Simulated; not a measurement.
# S2, r2SCAN: a self-consistent calculation at fixed positions

Program: an electronic-structure code (development build), plane waves with its own PAW datasets. The system is an isolated atom, molecule or cluster in a periodic box.

## Input

Lengths are in Å, energies in eV and positions fractional. Keys for the starting density, mixing and convergence are left out.

```yaml
crystal:
  lattice:
    - [11.650151, 0.0, 0.0]
    - [0.0, 11.650151, 0.0]
    - [0.0, 0.0, 11.650151]
  atoms:
    - { symbol: S, position: [0.5, 0.5, 0.423937905], spin: 2.0 }
    - { symbol: S, position: [0.5, 0.5, 0.576062095] }
kpoints:
  mp_grid: { grid: [1, 1, 1], shift: [0.0, 0.0, 0.0] }
magnetization:
  spin_polarized: true
scf:
  occupations: { method: fermi_dirac }
hamiltonian:
  pseudopotentials: { kind: paw }
  xc: r2scan
basis:
  ecutwfc: 500
```

## Result

- Free energy: -1810.2754 eV per cell, -905.1377 eV per atom (its zero depends on the PAW datasets)
- Energy extrapolated to zero smearing: -1810.2753 eV per cell
- Valence electrons: 12
- k-points at the start of the run: 1
- Spin: collinear
- Total spin moment of the cell: about 2.0 μB

Electrons near each atom are the smooth valence density's integral over a sphere (radii in Å: S 1.32). The spheres may overlap, only waves up to 11 Å⁻¹ are summed, and the values aren't ionic charges. The spin moments are the program's own, from other spheres that don't overlap.

| Atom | Electrons | Spin moment, μB |
|---|---|---|
| S 1 | 5.61 | 0.34 |
| S 2 | 5.61 | 0.34 |

Long-wave Fourier components of the smooth valence density, as its integral over the cell times exp(-iG·r), in electrons:

| h k l | d, Å | Re | Im |
|---|---|---|---|
| 0 0 1 | 11.650 | -10.1 | 0.00 |
| 0 1 0 | 11.650 | -11.3 | 0.00 |
| 1 0 0 | 11.650 | -11.3 | 0.00 |
| 0 1 1 | 8.238 | 9.49 | 0.00 |
| 0 1 -1 | 8.238 | 9.49 | 0.00 |
| 1 0 1 | 8.238 | 9.49 | 0.00 |
| 1 0 -1 | 8.238 | 9.49 | 0.00 |
| 1 1 0 | 8.238 | 10.7 | 0.00 |
| 1 -1 0 | 8.238 | 10.7 | 0.00 |
| 1 1 1 | 6.726 | -8.96 | 0.00 |
| 1 1 -1 | 6.726 | -8.96 | 0.00 |
| 1 -1 1 | 6.726 | -8.96 | 0.00 |
| 1 -1 -1 | 6.726 | -8.96 | 0.00 |
| 0 0 2 | 5.825 | 5.52 | 0.00 |

This state isn't known to be the ground state.
